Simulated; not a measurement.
# S2ErTl, PBE: a self-consistent calculation at fixed positions

Program: an electronic-structure code (development build), plane waves with its own PAW datasets. The cell is a crystal's, with a point defect. It was generated, and needn't be a real material.

## Input

Lengths are in Å, energies in eV and positions fractional. Keys for the starting density, mixing and convergence are left out.

```yaml
crystal:
  lattice:
    - [1.941791, 3.412203, 0.040042]
    - [-2.026652, 3.461198, -0.008968]
    - [-1.905666, 1.203994, 7.396724]
  atoms:
    - { symbol: S, position: [0.982696, 0.983832, 0.009452] }
    - { symbol: Er, position: [0.218881, 0.523137, 0.796969] }
    - { symbol: S, position: [0.765084, 0.562004, 0.185981] }
    - { symbol: Tl, position: [0.435681, 0.061668, 0.45783] }
kpoints:
  mp_grid: { grid: [5, 5, 3], shift: [0.0, 0.0, 0.5] }
magnetization:
  spin_polarized: false
scf:
  occupations: { method: fermi_dirac }
  lower_state_search: "off"
hamiltonian:
  pseudopotentials: { kind: paw }
  xc: pbe
basis:
  ecutwfc: 420
```

## Result

- Free energy: -25335.6273 eV per cell, -6333.9068 eV per atom (its zero depends on the PAW datasets)
- Energy extrapolated to zero smearing: -25335.3324 eV per cell
- Valence electrons: 47
- k-points at the start of the run: 38
- Spin: not polarised

Electrons near each atom are the smooth valence density's integral over a sphere (radii in Å: S 1.32, Er 1.40, Tl 1.40). The spheres may overlap, only waves up to 11 Å⁻¹ are summed, and the values aren't ionic charges.

| Atom | Electrons |
|---|---|
| S 1 | 5.33 |
| Er 2 | 19.99 |
| S 3 | 5.10 |
| Tl 4 | 11.21 |

Long-wave Fourier components of the smooth valence density, as the integral over the cell of the density times exp(-iG·r), in electrons:

| h k l | d, Å | Re | Im |
|---|---|---|---|
| 0 0 1 | 7.414 | 2.07 | 11.1 |
| 0 0 2 | 3.707 | -5.27 | 10.5 |
| 0 1 1 | 3.422 | -11.3 | -9.91 |
| 1 1 0 | 3.391 | -6.86 | 13.3 |
| 1 0 0 | 3.373 | -0.67 | -14.9 |
| 0 1 0 | 3.331 | -7.92 | 0.80 |
| 1 1 1 | 3.292 | -7.61 | 6.62 |
| 1 0 -1 | 3.227 | -5.68 | -4.32 |
| 1 0 1 | 2.934 | 24.5 | 3.57 |
| 0 1 2 | 2.923 | 21.9 | -7.72 |
| 1 1 -1 | 2.910 | 24.0 | 1.95 |
| 0 1 -1 | 2.760 | -6.39 | 16.1 |
| 1 1 2 | 2.732 | -10.9 | -12.6 |
| 1 0 -2 | 2.667 | -15.0 | 9.34 |

This state isn't known to be the ground state. Spin polarisation was switched off, and a magnetic state may lie much lower.
